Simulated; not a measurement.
# Ni4Rh4Re4, PBE: a self-consistent calculation at fixed positions

Program: an electronic-structure code (development build), plane waves with its own PAW datasets. The cell is a known structure type with other elements put in, at an estimated volume. It was generated, and needn't be a real material.

## Input

Lengths are in Å, energies in eV and positions fractional. Keys for the starting density, mixing and convergence are left out.

```yaml
crystal:
  lattice:
    - [3.3705033, 3.3705033, 0.0]
    - [0.0, 3.3705033, 5.84630146]
    - [3.3705033, 0.0, 5.84630146]
  atoms:
    - { symbol: Ni, position: [0.0, 0.25, 0.75] }
    - { symbol: Ni, position: [0.5, 0.75, 0.25] }
    - { symbol: Ni, position: [0.0, 0.75, 0.25] }
    - { symbol: Ni, position: [0.5, 0.25, 0.75] }
    - { symbol: Rh, position: [0.0698, 0.1802, 0.1802] }
    - { symbol: Rh, position: [0.5698, 0.6802, 0.6802] }
    - { symbol: Rh, position: [0.4302, 0.3198, 0.3198] }
    - { symbol: Rh, position: [0.9302, 0.8198, 0.8198] }
    - { symbol: Re, position: [0.3746, 0.8754, 0.8754] }
    - { symbol: Re, position: [0.8746, 0.3754, 0.3754] }
    - { symbol: Re, position: [0.1254, 0.6246, 0.6246] }
    - { symbol: Re, position: [0.6254, 0.1246, 0.1246] }
kpoints:
  mp_grid: { grid: [4, 4, 4], shift: [0.0, 0.0, 0.0] }
magnetization:
  spin_polarized: true
  magnetic_field: 51.44
scf:
  occupations: { method: cold, width: 0.2226 }
hamiltonian:
  pseudopotentials: { kind: paw }
  xc: pbe
basis:
  ecutwfc: 420
```

## Result

- Free energy: -92426.6588 eV per cell, -7702.2216 eV per atom (its zero depends on the PAW datasets)
- Energy extrapolated to zero smearing: -92426.6458 eV per cell
- Valence electrons: 200
- k-points at the start of the run: 13
- Spin: collinear, with every site's spin moment under 0.01 μB

Electrons near each atom are the smooth valence density's integral over a sphere (radii in Å: Ni 1.38, Rh 1.40, Re 1.40). The spheres may overlap, only waves up to 11 Å⁻¹ are summed, and the values aren't ionic charges.

| Atom | Electrons |
|---|---|
| Ni 1 | 19.37 |
| Ni 2 | 19.37 |
| Ni 3 | 19.37 |
| Ni 4 | 19.37 |
| Rh 5 | 17.19 |
| Rh 6 | 17.19 |
| Rh 7 | 17.19 |
| Rh 8 | 17.19 |
| Re 9 | 14.80 |
| Re 10 | 14.80 |
| Re 11 | 14.80 |
| Re 12 | 14.80 |

Long-wave Fourier components of the smooth valence density, as its integral over the cell times exp(-iG·r), in electrons:

| h k l | d, Å | Re | Im |
|---|---|---|---|
| 0 1 1 | 5.846 | 28.4 | 0.00 |
| 0 2 2 | 2.923 | 14.1 | 0.00 |
| 1 1 2 | 2.920 | -0.06 | 0.00 |
| 1 2 1 | 2.920 | -0.06 | 0.00 |
| 1 -1 0 | 2.920 | 0.06 | 0.00 |
| 1 0 -1 | 2.920 | 0.06 | 0.00 |
| 2 1 1 | 2.383 | -10.7 | 0.00 |
| 0 1 -1 | 2.383 | 10.7 | 0.00 |
| 1 2 3 | 2.208 | 30.6 | 0.00 |
| 1 -2 -1 | 2.208 | -30.6 | 0.00 |
| 1 3 2 | 2.208 | 30.6 | 0.00 |
| 1 -1 -2 | 2.208 | -30.6 | 0.00 |
| 2 0 0 | 2.207 | 64.8 | 0.00 |
| 2 2 2 | 2.207 | 64.8 | 0.00 |

This state isn't known to be the ground state.
